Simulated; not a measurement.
# Ag7O8Rb8, a composed functional: a self-consistent calculation at fixed positions

Program: an electronic-structure code (development build), plane waves with its own PAW datasets. The cell is a crystal's, with a point defect. It was generated, and needn't be a real material.

## Input

Lengths are in Å, energies in eV and positions fractional. Keys for the starting density, mixing and convergence are left out.

```yaml
crystal:
  lattice:
    - [-4.872971, 5.134434, 8.401961]
    - [4.962533, -5.090443, 2.827511]
    - [4.867995, 5.017901, 2.866401]
  atoms:
    - { symbol: Ag, position: [0.411241, 0.428115, 0.293241] }
    - { symbol: Ag, position: [0.91666, 0.916087, 0.297652] }
    - { symbol: Ag, position: [0.068863, 0.774717, 0.006512] }
    - { symbol: Ag, position: [0.571718, 0.293952, 0.000335] }
    - { symbol: Ag, position: [0.068765, 0.068467, 0.704558] }
    - { symbol: Ag, position: [0.557832, 0.563509, 0.722996] }
    - { symbol: Ag, position: [0.42274, 0.711175, 0.001537] }
    - { symbol: O, position: [0.356001, 0.658343, 0.294195] }
    - { symbol: O, position: [0.865863, 0.150543, 0.282875] }
    - { symbol: O, position: [0.999202, 0.709151, 0.289102] }
    - { symbol: O, position: [0.488915, 0.195557, 0.314608] }
    - { symbol: O, position: [0.132202, 0.855199, 0.723464] }
    - { symbol: O, position: [0.640301, 0.343176, 0.724949] }
    - { symbol: O, position: [0.99393, 0.287126, 0.727806] }
    - { symbol: O, position: [0.501737, 0.792355, 0.710096] }
    - { symbol: Rb, position: [0.247192, 0.565172, 0.689603] }
    - { symbol: Rb, position: [0.754549, 0.076162, 0.66812] }
    - { symbol: Rb, position: [0.097034, 0.410816, 0.320882] }
    - { symbol: Rb, position: [0.591991, 0.913436, 0.315587] }
    - { symbol: Rb, position: [0.256977, 0.930776, 0.307966] }
    - { symbol: Rb, position: [0.751863, 0.442884, 0.319008] }
    - { symbol: Rb, position: [0.401043, 0.091457, 0.678918] }
    - { symbol: Rb, position: [0.913041, 0.593576, 0.68896] }
kpoints:
  mp_grid: { grid: [2, 3, 3], shift: [0.5, 0.5, 0.5] }
magnetization:
  spin_polarized: false
scf:
  occupations: { method: fermi_dirac }
  lower_state_search: "off"
hamiltonian:
  pseudopotentials: { kind: paw }
  xc: { exchange: slater, correlation: vwn5 }
basis:
  ecutwfc: 420
```

## Result

- Free energy: -82018.4588 eV per cell, -3566.0199 eV per atom (its zero depends on the PAW datasets)
- Energy extrapolated to zero smearing: -82018.3211 eV per cell
- Valence electrons: 253
- k-points at the start of the run: 9
- Spin: not polarised

Electrons near each atom are the smooth valence density's integral over a sphere (radii in Å: Ag 1.40, O 0.95, Rb 1.40). The spheres may overlap, only waves up to 11 Å⁻¹ are summed, and the values aren't ionic charges.

| Atom | Electrons |
|---|---|
| Ag 1 | 18.13 |
| Ag 2 | 18.18 |
| Ag 3 | 18.37 |
| Ag 4 | 18.28 |
| Ag 5 | 18.22 |
| Ag 6 | 18.17 |
| Ag 7 | 18.26 |
| O 8 | 5.58 |
| O 9 | 5.46 |
| O 10 | 5.59 |
| O 11 | 5.51 |
| O 12 | 5.62 |
| O 13 | 5.58 |
| O 14 | 5.45 |
| O 15 | 5.57 |
| Rb 16 | 7.49 |
| Rb 17 | 7.50 |
| Rb 18 | 7.49 |
| Rb 19 | 7.49 |
| Rb 20 | 7.50 |
| Rb 21 | 7.48 |
| Rb 22 | 7.51 |
| Rb 23 | 7.49 |

Long-wave Fourier components of the smooth valence density, as the integral over the cell of the density times exp(-iG·r), in electrons:

| h k l | d, Å | Re | Im |
|---|---|---|---|
| 1 0 0 | 9.671 | -15.2 | -10.7 |
| 1 -1 0 | 7.098 | 20.9 | -14.8 |
| 0 1 0 | 7.047 | -6.12 | 17.9 |
| 1 0 1 | 7.029 | -16.4 | -7.81 |
| 0 0 1 | 6.963 | -0.85 | -0.11 |
| 0 1 1 | 5.680 | -5.31 | 16.7 |
| 1 -1 1 | 5.053 | -15.1 | -15.2 |
| 2 -1 0 | 4.942 | 10.4 | -13.8 |
| 2 0 1 | 4.925 | 71.8 | -7.47 |
| 1 1 1 | 4.904 | 71.5 | 16.1 |
| 1 -1 -1 | 4.892 | -17.2 | -17.3 |
| 1 1 0 | 4.891 | 69.3 | 17.2 |
| 1 0 -1 | 4.857 | -13.9 | -5.92 |
| 2 0 0 | 4.836 | 69.7 | -4.17 |

This state isn't known to be the ground state.
